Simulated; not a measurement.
# Rh6Ce2B2, r2SCAN: a self-consistent calculation at fixed positions

Program: an electronic-structure code (development build), plane waves with its own PAW datasets. The cell is a slab in vacuum. It was generated, and needn't be a real material.

## Input

Lengths are in Å, energies in eV and positions fractional. Keys for the starting density, mixing and convergence are left out.

```yaml
crystal:
  lattice:
    - [4.117899, 0.0, 0.0]
    - [0.011891, 4.121936, 0.0]
    - [0.0, 0.0, 23.18870296]
  atoms:
    - { symbol: Rh, position: [0.502982, 0.490949, 0.45514749] }
    - { symbol: Rh, position: [0.50754, 0.499365, 0.63275131] }
    - { symbol: Rh, position: [0.00702, 0.511119, 0.36895783] }
    - { symbol: Rh, position: [0.00785, 0.504065, 0.54514516] }
    - { symbol: Rh, position: [0.492243, 0.013137, 0.3665578] }
    - { symbol: Rh, position: [0.492191, 0.987215, 0.54416304] }
    - { symbol: Ce, position: [0.012819, 0.008046, 0.45512198] }
    - { symbol: Ce, position: [0.994878, 0.9975, 0.6334422] }
    - { symbol: B, position: [0.49248, 0.502974, 0.36696454] }
    - { symbol: B, position: [0.499026, 0.502392, 0.54159508] }
kpoints:
  mp_grid: { grid: [5, 5, 1], shift: [0.5, 0.5, 0.0] }
magnetization:
  spin_polarized: false
scf:
  occupations: { method: fermi_dirac, width: 0.0533 }
  lower_state_search: standard
hamiltonian:
  pseudopotentials: { kind: paw }
  xc: r2scan
efield:
  axis: 3
  dipole_correction: true
  amplitude: -0.041
basis:
  ecutwfc: 500
```

## Result

- Free energy: -51987.5143 eV per cell, -5198.7514 eV per atom (its zero depends on the PAW datasets)
- Energy extrapolated to zero smearing: -51987.4778 eV per cell
- Valence electrons: 132
- k-points at the start of the run: 13
- Spin: not polarised

Electrons near each atom are the smooth valence density's integral over a sphere (radii in Å: Rh 1.40, Ce 1.40, B 1.15). The spheres may overlap, only waves up to 11 Å⁻¹ are summed, and the values aren't ionic charges.

| Atom | Electrons |
|---|---|
| Rh 1 | 16.72 |
| Rh 2 | 16.39 |
| Rh 3 | 16.49 |
| Rh 4 | 16.69 |
| Rh 5 | 16.45 |
| Rh 6 | 16.69 |
| Ce 7 | 9.52 |
| Ce 8 | 9.40 |
| B 9 | 3.35 |
| B 10 | 3.59 |

Long-wave Fourier components of the smooth valence density, as its integral over the cell times exp(-iG·r), in electrons:

| h k l | d, Å | Re | Im |
|---|---|---|---|
| 0 0 1 | 23.189 | -107 | -3.73 |
| 0 0 2 | 11.594 | 47.6 | 3.93 |
| 0 0 3 | 7.730 | 8.02 | 0.79 |
| 0 0 4 | 5.797 | -30.7 | -8.46 |
| 0 0 5 | 4.638 | 18.3 | 14.8 |
| 0 1 0 | 4.122 | -16.5 | 0.24 |
| 1 0 0 | 4.118 | -16.5 | -2.12 |
| 0 1 1 | 4.058 | 12.7 | -2.57 |
| 0 1 -1 | 4.058 | 14.4 | 2.03 |
| 1 0 1 | 4.054 | 11.9 | 0.00 |
| 1 0 -1 | 4.054 | 14.6 | 3.76 |
| 0 1 2 | 3.884 | -4.85 | 2.52 |
| 0 1 -2 | 3.884 | -7.84 | -1.88 |
| 1 0 2 | 3.880 | -4.17 | 0.68 |

This state isn't known to be the ground state.
